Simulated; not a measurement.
# Ti3C3Zr2S2Ge2, a composed functional: a self-consistent calculation at fixed positions

Program: an electronic-structure code (development build), plane waves with its own PAW datasets. The cell is a stack of two films. It was generated, and needn't be a real material.

## Input

Lengths are in Å, energies in eV and positions fractional. Keys for the starting density, mixing and convergence are left out.

```yaml
crystal:
  lattice:
    - [3.301889, -0.040529, 0.002749]
    - [-0.790084, 3.19482, 0.023798]
    - [0.013716, 0.129781, 16.785154]
  atoms:
    - { symbol: Ti, position: [0.152042, 0.796991, 0.030139] }
    - { symbol: Ti, position: [0.476319, 0.459638, 0.138973] }
    - { symbol: Ti, position: [0.827361, 0.113639, 0.258998] }
    - { symbol: C, position: [0.825691, 0.128503, 0.088605] }
    - { symbol: C, position: [0.169313, 0.783158, 0.201627] }
    - { symbol: C, position: [0.481954, 0.472109, 0.313467] }
    - { symbol: Zr, position: [0.469616, 0.235247, 0.85199] }
    - { symbol: Zr, position: [0.997762, 0.712636, 0.515854] }
    - { symbol: S, position: [0.469419, 0.20749, 0.452406] }
    - { symbol: S, position: [0.967994, 0.71843, 0.913943] }
    - { symbol: Ge, position: [0.48182, 0.69809, 0.684245] }
    - { symbol: Ge, position: [0.951699, 0.225938, 0.684953] }
kpoints:
  mp_grid: { grid: [6, 6, 1], shift: [0.5, 0.5, 0.5] }
magnetization:
  spin_polarized: false
scf:
  occupations: { method: fermi_dirac }
  lower_state_search: "off"
hamiltonian:
  pseudopotentials: { kind: paw }
  xc: { exchange: { rpbe: 0.49, slater: 0.51 }, correlation: pbe }
basis:
  ecutwfc: 420
```

## Result

- Free energy: -26582.1391 eV per cell, -2215.1783 eV per atom (its zero depends on the PAW datasets)
- Energy extrapolated to zero smearing: -26582.0271 eV per cell
- Valence electrons: 112
- k-points at the start of the run: 18
- Spin: not polarised

Electrons near each atom are the smooth valence density's integral over a sphere (radii in Å: Ti 1.40, C 1.06, Zr 1.40, S 1.32, Ge 1.40). The spheres may overlap, only waves up to 11 Å⁻¹ are summed, and the values aren't ionic charges.

| Atom | Electrons |
|---|---|
| Ti 1 | 11.63 |
| Ti 2 | 11.71 |
| Ti 3 | 11.32 |
| C 4 | 3.82 |
| C 5 | 3.74 |
| C 6 | 3.40 |
| Zr 7 | 10.45 |
| Zr 8 | 10.36 |
| S 9 | 5.66 |
| S 10 | 6.06 |
| Ge 11 | 13.93 |
| Ge 12 | 13.93 |

Long-wave Fourier components of the smooth valence density, as its integral over the cell times exp(-iG·r), in electrons:

| h k l | d, Å | Re | Im |
|---|---|---|---|
| 0 0 1 | 16.784 | 5.22 | 4.63 |
| 0 0 2 | 8.392 | -10.2 | -20.0 |
| 0 0 3 | 5.595 | 3.72 | -1.72 |
| 0 0 4 | 4.196 | 4.23 | 14.1 |
| 0 0 5 | 3.357 | -30.2 | -21.4 |
| 1 0 0 | 3.196 | 0.07 | -0.16 |
| 0 1 0 | 3.185 | -2.00 | 0.11 |
| 1 0 1 | 3.142 | -0.73 | -6.81 |
| 0 1 1 | 3.138 | -0.56 | -0.49 |
| 1 0 -1 | 3.136 | -5.21 | -5.81 |
| 0 1 -1 | 3.120 | 2.41 | 2.34 |
| 0 1 2 | 2.993 | 6.57 | 21.2 |
| 1 0 2 | 2.992 | 8.80 | -12.7 |
| 1 0 -2 | 2.981 | 10.4 | -7.15 |

This state isn't known to be the ground state.
